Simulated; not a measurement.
# O2Na5ScNi, r2SCAN: a self-consistent calculation at fixed positions

Program: an electronic-structure code (development build), plane waves with its own PAW datasets. The cell is a known structure type with other elements put in, at an estimated volume. It was generated, and needn't be a real material.

## Input

Lengths are in Å, energies in eV and positions fractional. Keys for the starting density, mixing and convergence are left out.

```yaml
crystal:
  lattice:
    - [4.546682, 0.0, 0.0]
    - [0.0, 4.546682, 0.0]
    - [0.0, 0.0, 8.078834]
  atoms:
    - { symbol: O, position: [0.0, 0.0, 0.2191] }
    - { symbol: O, position: [0.0, 0.0, 0.7809] }
    - { symbol: Na, position: [0.0, 0.5, 0.2575] }
    - { symbol: Na, position: [0.5, 0.0, 0.2575] }
    - { symbol: Na, position: [0.0, 0.5, 0.7425] }
    - { symbol: Na, position: [0.5, 0.0, 0.7425] }
    - { symbol: Sc, position: [0.5, 0.5, 0.5] }
    - { symbol: Na, position: [0.0, 0.0, 0.5] }
    - { symbol: Ni, position: [0.0, 0.0, 0.0] }
kpoints:
  mp_grid: { grid: [4, 4, 3], shift: [0.0, 0.0, 0.5] }
magnetization:
  spin_polarized: false
scf:
  occupations: { method: fermi_dirac }
  lower_state_search: "off"
hamiltonian:
  pseudopotentials: { kind: paw }
  xc: r2scan
basis:
  ecutwfc: 500
```

## Result

- Free energy: -16562.9535 eV per cell, -1840.3282 eV per atom (its zero depends on the PAW datasets)
- Energy extrapolated to zero smearing: -16562.8021 eV per cell
- Valence electrons: 86
- k-points at the start of the run: 12
- Spin: not polarised

Electrons near each atom are the smooth valence density's integral over a sphere (radii in Å: O 0.95, Na 1.40, Sc 1.40, Ni 1.38). The spheres may overlap, only waves up to 11 Å⁻¹ are summed, and the values aren't ionic charges.

| Atom | Electrons |
|---|---|
| O 1 | 5.69 |
| O 2 | 5.69 |
| Na 3 | 8.49 |
| Na 4 | 8.49 |
| Na 5 | 8.49 |
| Na 6 | 8.49 |
| Sc 7 | 9.50 |
| Na 8 | 8.57 |
| Ni 9 | 18.29 |

Long-wave Fourier components of the smooth valence density, as its integral over the cell times exp(-iG·r), in electrons:

| h k l | d, Å | Re | Im |
|---|---|---|---|
| 0 0 1 | 8.079 | -0.57 | 0.00 |
| 0 1 0 | 4.547 | 26.2 | 0.00 |
| 1 0 0 | 4.547 | 26.2 | 0.00 |
| 0 0 2 | 4.039 | -8.50 | 0.00 |
| 0 1 1 | 3.962 | 17.4 | 0.00 |
| 0 1 -1 | 3.962 | 17.4 | 0.00 |
| 1 0 1 | 3.962 | 17.4 | 0.00 |
| 1 0 -1 | 3.962 | 17.4 | 0.00 |
| 1 1 0 | 3.215 | 9.45 | 0.00 |
| 1 -1 0 | 3.215 | 9.45 | 0.00 |
| 0 1 2 | 3.020 | 5.43 | 0.00 |
| 0 1 -2 | 3.020 | 5.43 | 0.00 |
| 1 0 2 | 3.020 | 5.43 | 0.00 |
| 1 0 -2 | 3.020 | 5.43 | 0.00 |

This state isn't known to be the ground state.
